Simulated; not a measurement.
# H4K2N2, a composed functional: a self-consistent calculation at fixed positions

Program: an electronic-structure code (development build), plane waves with its own PAW datasets. The cell is disordered. It was generated, and needn't be a real material.

## Input

Lengths are in Å, energies in eV and positions fractional. Keys for the starting density, mixing and convergence are left out.

```yaml
crystal:
  lattice:
    - [4.800502, -0.468325, 0.45946]
    - [0.325839, 5.212907, 0.845995]
    - [1.627701, -1.049034, 4.647233]
  atoms:
    - { symbol: H, position: [0.441939, 0.708116, 0.089752] }
    - { symbol: H, position: [0.511949, 0.17172, 0.879633] }
    - { symbol: H, position: [0.760004, 0.604054, 0.829876] }
    - { symbol: H, position: [0.59348, 0.397312, 0.969757] }
    - { symbol: K, position: [0.018796, 0.388218, 0.20796] }
    - { symbol: K, position: [0.381029, 0.82015, 0.602199] }
    - { symbol: "N", position: [0.700393, 0.93139, 0.010684] }
    - { symbol: "N", position: [0.925936, 0.180245, 0.737726] }
kpoints:
  mp_grid: { grid: [4, 4, 4], shift: [0.0, 0.0, 0.0] }
magnetization:
  spin_polarized: false
scf:
  occupations: { method: fermi_dirac }
  lower_state_search: "off"
hamiltonian:
  pseudopotentials: { kind: paw }
  xc: { exchange: { b88: 0.75, pbe: 0.25 }, correlation: pbe }
basis:
  ecutwfc: 420
```

## Result

- Free energy: -3906.4887 eV per cell, -488.3111 eV per atom (its zero depends on the PAW datasets)
- Energy extrapolated to zero smearing: -3906.4394 eV per cell
- Valence electrons: 32
- k-points at the start of the run: 36
- Spin: not polarised

Electrons near each atom are the smooth valence density's integral over a sphere (radii in Å: H 0.66, K 1.40, N 1.02). The spheres may overlap, only waves up to 11 Å⁻¹ are summed, and the values aren't ionic charges.

| Atom | Electrons |
|---|---|
| H 1 | 0.54 |
| H 2 | 0.50 |
| H 3 | 0.50 |
| H 4 | 0.53 |
| K 5 | 7.88 |
| K 6 | 7.86 |
| N 7 | 4.38 |
| N 8 | 4.38 |

Long-wave Fourier components of the smooth valence density, as its integral over the cell times exp(-iG·r), in electrons:

| h k l | d, Å | Re | Im |
|---|---|---|---|
| 0 1 0 | 5.287 | 2.44 | -0.28 |
| 0 0 1 | 4.548 | 2.83 | 2.47 |
| 1 0 0 | 4.379 | 2.09 | 1.63 |
| 1 0 1 | 4.168 | 1.37 | 2.25 |
| 0 1 -1 | 3.505 | 1.94 | -9.97 |
| 0 1 1 | 3.393 | -3.31 | 3.34 |
| 1 -1 0 | 3.378 | -8.43 | 12.4 |
| 1 1 0 | 3.367 | -2.19 | -8.48 |
| 1 -1 1 | 3.327 | 4.44 | 2.53 |
| 1 1 1 | 3.222 | -2.15 | 13.4 |
| 0 2 0 | 2.644 | -2.64 | 7.21 |
| 1 0 -1 | 2.640 | 1.80 | 8.96 |
| 1 0 2 | 2.503 | -11.3 | 1.27 |
| 2 0 1 | 2.418 | -5.94 | -7.28 |

This state isn't known to be the ground state.
